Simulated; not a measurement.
# K2F2Si2O8, r2SCAN: a self-consistent calculation at fixed positions

Program: an electronic-structure code (development build), plane waves with its own PAW datasets. The cell is a known structure type with other elements put in, then strained and with its atoms displaced. It was generated, and needn't be a real material.

## Input

Lengths are in Å, energies in eV and positions fractional. Keys for the starting density, mixing and convergence are left out.

```yaml
crystal:
  lattice:
    - [2.563943, 4.257349, -0.027418]
    - [-2.579811, 4.266511, 0.101437]
    - [-0.217533, 0.072145, 9.193093]
  atoms:
    - { symbol: K, position: [0.994249, 0.99994, 0.253085] }
    - { symbol: K, position: [0.032735, 0.968508, 0.74798] }
    - { symbol: F, position: [0.357809, 0.30969, 0.072357] }
    - { symbol: F, position: [0.644305, 0.681224, 0.55739] }
    - { symbol: Si, position: [0.333381, 0.37222, 0.436841] }
    - { symbol: Si, position: [0.692205, 0.634208, 0.947918] }
    - { symbol: O, position: [0.599426, 0.422109, 0.993785] }
    - { symbol: O, position: [0.972572, 0.622966, 0.985303] }
    - { symbol: O, position: [0.381765, 0.967332, 0.003817] }
    - { symbol: O, position: [0.00703, 0.635566, 0.494548] }
    - { symbol: O, position: [0.622201, 0.377457, 0.47968] }
    - { symbol: O, position: [0.396151, 0.005156, 0.495425] }
    - { symbol: O, position: [0.33088, 0.357529, 0.264371] }
    - { symbol: O, position: [0.671717, 0.653197, 0.762156] }
kpoints:
  mp_grid: { grid: [4, 4, 2], shift: [0.5, 0.0, 0.0] }
magnetization:
  spin_polarized: false
scf:
  occupations: { method: fermi_dirac }
  lower_state_search: "off"
hamiltonian:
  pseudopotentials: { kind: paw }
  xc: r2scan
basis:
  ecutwfc: 500
```

## Result

- Free energy: -10510.2099 eV per cell, -750.7293 eV per atom (its zero depends on the PAW datasets)
- Energy extrapolated to zero smearing: -10510.0466 eV per cell
- Valence electrons: 88
- k-points at the start of the run: 16
- Spin: not polarised

Electrons near each atom are the smooth valence density's integral over a sphere (radii in Å: K 1.40, F 0.96, Si 1.40, O 0.95). The spheres may overlap, only waves up to 11 Å⁻¹ are summed, and the values aren't ionic charges.

| Atom | Electrons |
|---|---|
| K 1 | 7.82 |
| K 2 | 7.82 |
| F 3 | 6.45 |
| F 4 | 6.51 |
| Si 5 | 7.40 |
| Si 6 | 8.96 |
| O 7 | 5.88 |
| O 8 | 5.90 |
| O 9 | 5.50 |
| O 10 | 5.66 |
| O 11 | 5.79 |
| O 12 | 5.58 |
| O 13 | 5.73 |
| O 14 | 5.61 |

Long-wave Fourier components of the smooth valence density, as its integral over the cell times exp(-iG·r), in electrons:

| h k l | d, Å | Re | Im |
|---|---|---|---|
| 0 0 1 | 9.184 | -0.43 | -1.27 |
| 0 0 2 | 4.592 | 19.2 | -0.94 |
| 0 1 0 | 4.407 | -6.21 | 3.91 |
| 1 0 0 | 4.395 | -6.67 | -0.14 |
| 1 1 0 | 4.261 | -2.94 | -0.39 |
| 0 1 1 | 4.053 | -16.3 | -4.59 |
| 1 0 -1 | 4.017 | 12.1 | -5.77 |
| 1 0 1 | 3.914 | -12.2 | -3.29 |
| 0 1 -1 | 3.898 | 13.9 | -4.86 |
| 1 1 1 | 3.890 | 13.8 | 2.04 |
| 1 1 -1 | 3.842 | -14.9 | 3.43 |
| 0 1 2 | 3.262 | -14.3 | 0.73 |
| 1 0 -2 | 3.229 | -14.5 | -1.23 |
| 1 1 2 | 3.150 | -15.1 | 1.33 |

This state isn't known to be the ground state.
